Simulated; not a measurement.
# CePb3, a composed functional: a self-consistent calculation at fixed positions

Program: an electronic-structure code (development build), plane waves with its own PAW datasets. The cell is a known structure type with other elements put in, at an estimated volume. It was generated, and needn't be a real material.

## Input

Lengths are in Å, energies in eV and positions fractional. Keys for the starting density, mixing and convergence are left out.

```yaml
crystal:
  lattice:
    - [4.976842, 0.0, 0.0]
    - [0.0, 4.976842, 0.0]
    - [0.0, 0.0, 4.976842]
  atoms:
    - { symbol: Ce, position: [0.0, 0.0, 0.0] }
    - { symbol: Pb, position: [0.0, 0.5, 0.5] }
    - { symbol: Pb, position: [0.5, 0.0, 0.5] }
    - { symbol: Pb, position: [0.5, 0.5, 0.0] }
kpoints:
  mp_grid: { grid: [4, 4, 4], shift: [0.0, 0.0, 0.0] }
magnetization:
  spin_polarized: false
scf:
  occupations: { method: fermi_dirac }
  lower_state_search: standard
hamiltonian:
  pseudopotentials: { kind: paw }
  xc: { exchange: r2scan, correlation: pbesol }
basis:
  ecutwfc: 500
```

## Result

- Free energy: -42407.8659 eV per cell, -10601.9665 eV per atom (its zero depends on the PAW datasets)
- Energy extrapolated to zero smearing: -42407.7633 eV per cell
- Valence electrons: 54
- k-points at the start of the run: 10
- Spin: not polarised

Electrons near each atom are the smooth valence density's integral over a sphere (radii in Å: Ce 1.40, Pb 1.40). The spheres may overlap, only waves up to 11 Å⁻¹ are summed, and the values aren't ionic charges.

| Atom | Electrons |
|---|---|
| Ce 1 | 9.25 |
| Pb 2 | 12.03 |
| Pb 3 | 12.03 |
| Pb 4 | 12.03 |

Long-wave Fourier components of the smooth valence density, as its integral over the cell times exp(-iG·r), in electrons:

| h k l | d, Å | Re | Im |
|---|---|---|---|
| 0 0 1 | 4.977 | -2.76 | 0.00 |
| 0 1 0 | 4.977 | -2.76 | 0.00 |
| 1 0 0 | 4.977 | -2.76 | 0.00 |
| 0 1 1 | 3.519 | -3.08 | 0.00 |
| 0 1 -1 | 3.519 | -3.08 | 0.00 |
| 1 0 1 | 3.519 | -3.08 | 0.00 |
| 1 0 -1 | 3.519 | -3.08 | 0.00 |
| 1 1 0 | 3.519 | -3.08 | 0.00 |
| 1 -1 0 | 3.519 | -3.08 | 0.00 |
| 1 1 1 | 2.873 | 25.6 | 0.00 |
| 1 1 -1 | 2.873 | 25.6 | 0.00 |
| 1 -1 1 | 2.873 | 25.6 | 0.00 |
| 1 -1 -1 | 2.873 | 25.6 | 0.00 |
| 0 0 2 | 2.488 | 21.0 | 0.00 |

This state isn't known to be the ground state.
